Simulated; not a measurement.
# GeMn3, PBE +U: a self-consistent calculation at fixed positions

Program: an electronic-structure code (development build), plane waves with its own PAW datasets. The cell is strained, with displaced atoms. It was generated, and needn't be a real material.

## Input

Lengths are in Å, energies in eV and positions fractional. Keys for the starting density, mixing and convergence are left out.

```yaml
crystal:
  lattice:
    - [3.786919, -0.03181, -0.041301]
    - [-0.03181, 3.920299, -0.038863]
    - [-0.041301, -0.038863, 3.874884]
  atoms:
    - { symbol: Ge, position: [0.090224, 0.005976, 0.114272] }
    - { symbol: Mn, position: [0.913346, 0.465463, 0.432103], spin: 4.5 }
    - { symbol: Mn, position: [0.524036, 0.015349, 0.551121], spin: -4.5 }
    - { symbol: Mn, position: [0.496428, 0.557339, 0.995789], spin: -4.5 }
kpoints:
  mp_grid: { grid: [5, 5, 5], shift: [0.5, 0.0, 0.5] }
magnetization:
  spin_polarized: true
scf:
  occupations: { method: fermi_dirac }
hamiltonian:
  pseudopotentials: { kind: paw }
  xc: pbe
  hubbard:
    sites: [{ species: Mn, l: d, u_eff: 4.49 }]
    projectors: all-electron-ortho-atomic
basis:
  ecutwfc: 420
```

## Result

- Free energy: -15982.8861 eV per cell, -3995.7215 eV per atom (its zero depends on the PAW datasets)
- Energy extrapolated to zero smearing: -15982.8629 eV per cell
- Valence electrons: 59
- k-points at the start of the run: 63
- Spin: collinear
- Total spin moment of the cell: about -4.5 μB

Electrons near each atom are the smooth valence density's integral over a sphere (radii in Å: Ge 1.40, Mn 1.40). The spheres may overlap, only waves up to 11 Å⁻¹ are summed, and the values aren't ionic charges. The spin moments are the program's own, from other spheres that don't overlap.

| Atom | Electrons | Spin moment, μB |
|---|---|---|
| Ge 1 | 13.53 | 0.05 |
| Mn 2 | 14.73 | 3.42 |
| Mn 3 | 14.51 | -3.84 |
| Mn 4 | 14.47 | -3.88 |

Long-wave Fourier components of the smooth valence density, as the integral over the cell of the density times exp(-iG·r), in electrons:

| h k l | d, Å | Re | Im |
|---|---|---|---|
| 0 1 0 | 3.919 | 0.17 | 0.06 |
| 0 0 1 | 3.874 | -1.92 | -8.16 |
| 1 0 0 | 3.786 | -3.96 | 1.74 |
| 0 1 -1 | 2.783 | -1.78 | 5.32 |
| 1 -1 0 | 2.746 | -2.02 | -3.64 |
| 1 0 -1 | 2.737 | -0.68 | 1.87 |
| 0 1 1 | 2.728 | -3.63 | 6.73 |
| 1 1 0 | 2.700 | 0.29 | -12.8 |
| 1 0 1 | 2.679 | -3.92 | -21.5 |
| 1 1 -1 | 2.247 | 32.0 | 1.29 |
| 1 -1 -1 | 2.242 | 31.9 | 5.76 |
| 1 -1 1 | 2.239 | 24.0 | -1.49 |
| 1 1 1 | 2.185 | 19.5 | -6.85 |
| 0 2 0 | 1.960 | 26.4 | -3.74 |

This state isn't known to be the ground state.
